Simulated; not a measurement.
# Br6SnTa2, r2SCAN: a self-consistent calculation at fixed positions

Program: an electronic-structure code (development build), plane waves with its own PAW datasets. The cell is a slab in vacuum. It was generated, and needn't be a real material.

## Input

Lengths are in Å, energies in eV and positions fractional. Keys for the starting density, mixing and convergence are left out.

```yaml
crystal:
  lattice:
    - [7.081725, 0.0, 0.0]
    - [3.277415, 6.323835, 0.0]
    - [0.0, 0.0, 13.558173]
  atoms:
    - { symbol: Br, position: [0.971709, 0.442399, 0.277649] }
    - { symbol: Br, position: [0.481959, 0.937909, 0.276474] }
    - { symbol: Br, position: [0.294941, 0.78128, 0.051903] }
    - { symbol: Br, position: [0.790484, 0.296442, 0.055666] }
    - { symbol: Br, position: [0.295212, 0.288545, 0.054981] }
    - { symbol: Br, position: [0.968854, 0.933129, 0.274499] }
    - { symbol: Sn, position: [0.816556, 0.753932, 0.387257] }
    - { symbol: Ta, position: [0.47579, 0.441747, 0.276308] }
    - { symbol: Ta, position: [0.79091, 0.784643, 0.056122] }
kpoints:
  mp_grid: { grid: [3, 3, 1], shift: [0.5, 0.5, 0.0] }
magnetization:
  spin_polarized: false
scf:
  occupations: { method: fermi_dirac }
  lower_state_search: "off"
hamiltonian:
  pseudopotentials: { kind: paw }
  xc: r2scan
basis:
  ecutwfc: 500
```

## Result

- Free energy: -42673.1493 eV per cell, -4741.4610 eV per atom (its zero depends on the PAW datasets)
- Energy extrapolated to zero smearing: -42672.8535 eV per cell
- Valence electrons: 82
- k-points at the start of the run: 5
- Spin: not polarised

Electrons near each atom are the smooth valence density's integral over a sphere (radii in Å: Br 1.40, Sn 1.40, Ta 1.40). The spheres may overlap, only waves up to 11 Å⁻¹ are summed, and the values aren't ionic charges.

| Atom | Electrons |
|---|---|
| Br 1 | 6.11 |
| Br 2 | 6.06 |
| Br 3 | 5.92 |
| Br 4 | 5.92 |
| Br 5 | 5.91 |
| Br 6 | 6.08 |
| Sn 7 | 12.24 |
| Ta 8 | 10.48 |
| Ta 9 | 10.43 |

Long-wave Fourier components of the smooth valence density, as its integral over the cell times exp(-iG·r), in electrons:

| h k l | d, Å | Re | Im |
|---|---|---|---|
| 0 0 1 | 13.558 | 15.2 | -51.8 |
| 0 0 2 | 6.779 | -3.04 | 3.05 |
| 0 1 0 | 6.324 | -4.04 | 15.3 |
| 1 0 0 | 6.287 | 0.83 | 15.3 |
| 1 1 0 | 6.068 | -10.9 | 9.80 |
| 0 1 1 | 5.731 | 8.70 | -0.17 |
| 0 1 -1 | 5.731 | -6.96 | -8.50 |
| 1 0 1 | 5.704 | 6.37 | -2.80 |
| 1 0 -1 | 5.704 | -10.6 | -5.21 |
| 1 1 1 | 5.539 | 10.2 | 2.25 |
| 1 1 -1 | 5.539 | -2.88 | -6.86 |
| 0 1 2 | 4.624 | -3.19 | 4.61 |
| 0 1 -2 | 4.624 | 11.6 | 7.38 |
| 1 0 2 | 4.610 | -1.34 | 6.75 |

This state isn't known to be the ground state.
